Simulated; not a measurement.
# Mo2Te6, r2SCAN +U with spin-orbit coupling: a self-consistent calculation at fixed positions

Program: an electronic-structure code (development build), plane waves with its own PAW datasets. The cell is a known structure type with other elements put in, at an estimated volume. It was generated, and needn't be a real material.

## Input

Lengths are in Å, energies in eV and positions fractional. Keys for the starting density, mixing and convergence are left out.

```yaml
crystal:
  lattice:
    - [4.283852, 2.473287, 1.741617]
    - [-8.567704, 4.946574, 3.483234]
    - [0.0, -4.946563, 1.741617]
  atoms:
    - { symbol: Mo, position: [0.0, 0.0, 0.0], spin: 2, spin_axis: [0.0, -0.94324, 0.3321] }
    - { symbol: Mo, position: [0.0, 0.5, 0.0], spin: 2, spin_axis: [0.0, -0.94324, 0.3321] }
    - { symbol: Te, position: [0.5085, 0.00345, 0.5085] }
    - { symbol: Te, position: [0.5085, 0.50345, 0.5085] }
    - { symbol: Te, position: [0.5085, 0.25425, 0.0069] }
    - { symbol: Te, position: [0.5085, 0.75425, 0.0069] }
    - { symbol: Te, position: [0.0069, 0.25425, 0.5085] }
    - { symbol: Te, position: [0.0069, 0.75425, 0.5085] }
kpoints:
  mp_grid: { grid: [4, 2, 4], shift: [0.0, 0.0, 0.0] }
magnetization:
  noncollinear: true
  spin_orbit: true
scf:
  occupations: { method: cold, width: 0.0231 }
hamiltonian:
  pseudopotentials: { kind: paw_fr }
  xc: r2scan
  hubbard:
    projectors: all-electron-ortho-atomic
    sites: [{ species: Mo, l: d, u_eff: 0.52 }]
basis:
  ecutwfc: 500
```

## Result

- Free energy: -51820.6673 eV per cell, -6477.5834 eV per atom (its zero depends on the PAW datasets)
- Energy extrapolated to zero smearing: -51820.6672 eV per cell
- Valence electrons: 124
- k-points at the start of the run: 32
- Spin: spinor wavefunctions
- Total spin moment of the cell: about (0.0, -8.4, 3.0) μB

Electrons near each atom are the smooth valence density's integral over a sphere (radii in Å: Mo 1.40, Te 1.40). The spheres may overlap, only waves up to 11 Å⁻¹ are summed, and the values aren't ionic charges. The spin moments are the program's own, under a smooth weight round each atom that overlaps its neighbours', so an atom can show some of a neighbour's spin and they needn't add up to the total.

| Atom | Electrons | Spin moment (x, y, z), μB |
|---|---|---|
| Mo 1 | 12.31 | 0.00, -2.61, 0.92 |
| Mo 2 | 12.31 | 0.00, -2.61, 0.92 |
| Te 3 | 14.11 | 0.00, -0.04, 0.01 |
| Te 4 | 14.11 | 0.00, -0.04, 0.01 |
| Te 5 | 14.11 | 0.00, -0.04, 0.01 |
| Te 6 | 14.11 | 0.00, -0.04, 0.01 |
| Te 7 | 14.11 | 0.00, -0.04, 0.01 |
| Te 8 | 14.11 | 0.00, -0.04, 0.01 |

Eigenvalues of the Hubbard occupation matrices (spin and orbital together):

- Mo 1 4d: 0.04 0.04 0.05 0.18 0.18 0.83 0.83 0.98 0.98 0.98
- Mo 2 4d: 0.04 0.04 0.05 0.18 0.18 0.83 0.83 0.98 0.98 0.98

Long-wave Fourier components of the smooth valence density, as its integral over the cell times exp(-iG·r), in electrons:

| h k l | d, Å | Re | Im |
|---|---|---|---|
| 0 2 -1 | 4.284 | -3.49 | 0.00 |
| 1 0 -1 | 4.284 | -3.49 | 0.00 |
| 1 -2 0 | 4.284 | -3.49 | 0.00 |
| 1 0 0 | 4.272 | -3.44 | 1.52 |
| 0 2 0 | 4.272 | -3.44 | 1.52 |
| 0 0 1 | 4.272 | -3.44 | 1.52 |
| 1 2 -1 | 3.025 | 72.2 | -2.82 |
| 1 -2 1 | 3.025 | 72.2 | -2.82 |
| 1 -2 -1 | 3.025 | 72.2 | 2.82 |
| 1 2 -2 | 2.473 | -3.27 | -0.62 |
| 1 -4 1 | 2.473 | -3.27 | -0.62 |
| 2 -2 -1 | 2.473 | -3.27 | 0.62 |
| 2 0 -1 | 2.471 | -3.27 | 0.38 |
| 0 4 -1 | 2.471 | -3.27 | 0.38 |

This state isn't known to be the ground state.
